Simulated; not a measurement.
# H4, BLYP: a self-consistent calculation at fixed positions

Program: an electronic-structure code (development build), plane waves with its own PAW datasets. The cell is a known structure type with other elements put in, then strained and with its atoms displaced. It was generated, and needn't be a real material.

## Input

Lengths are in Å, energies in eV and positions fractional. Keys for the starting density, mixing and convergence are left out.

```yaml
crystal:
  lattice:
    - [1.055017, 1.824676, -0.006126]
    - [-1.050123, 1.821851, -0.006237]
    - [0.000357, -0.023115, 6.747694]
  atoms:
    - { symbol: H, position: [0.029856, 0.016654, 0.003026] }
    - { symbol: H, position: [0.023358, 0.947973, 0.494313] }
    - { symbol: H, position: [0.336309, 0.33854, 0.753038] }
    - { symbol: H, position: [0.702201, 0.655253, 0.248103] }
kpoints:
  mp_grid: { grid: [10, 10, 3], shift: [0.5, 0.0, 0.0] }
magnetization:
  spin_polarized: false
scf:
  occupations: { method: fermi_dirac }
  lower_state_search: "off"
hamiltonian:
  pseudopotentials: { kind: paw }
  xc: blyp
basis:
  ecutwfc: 420
```

## Result

- Free energy: -56.1917 eV per cell, -14.0479 eV per atom (its zero depends on the PAW datasets)
- Energy extrapolated to zero smearing: -56.1711 eV per cell
- Valence electrons: 4
- k-points at the start of the run: 150
- Spin: not polarised

Electrons near each atom are the smooth valence density's integral over a sphere (radii in Å: H 0.66). The spheres may overlap, only waves up to 11 Å⁻¹ are summed, and the values aren't ionic charges.

| Atom | Electrons |
|---|---|
| H 1 | 0.43 |
| H 2 | 0.43 |
| H 3 | 0.43 |
| H 4 | 0.43 |

Long-wave Fourier components of the smooth valence density, as its integral over the cell times exp(-iG·r), in electrons:

| h k l | d, Å | Re | Im |
|---|---|---|---|
| 0 0 1 | 6.748 | 0.03 | -0.05 |
| 0 0 2 | 3.374 | 0.00 | 0.03 |
| 0 0 3 | 2.249 | -0.04 | -0.07 |
| 1 0 0 | 1.825 | 0.31 | -0.06 |
| 1 1 0 | 1.823 | 0.23 | 0.00 |
| 0 1 0 | 1.821 | 0.23 | 0.06 |
| 1 0 -1 | 1.763 | -0.44 | 0.06 |
| 1 1 -1 | 1.763 | 0.40 | -0.14 |
| 1 0 1 | 1.760 | 0.43 | -0.08 |
| 0 1 -1 | 1.760 | -0.40 | -0.10 |
| 1 1 1 | 1.757 | -0.41 | -0.09 |
| 0 1 1 | 1.757 | 0.41 | -0.11 |
| 0 0 4 | 1.687 | 0.87 | 0.01 |
| 1 1 -2 | 1.609 | 0.61 | -0.05 |

This state isn't known to be the ground state.
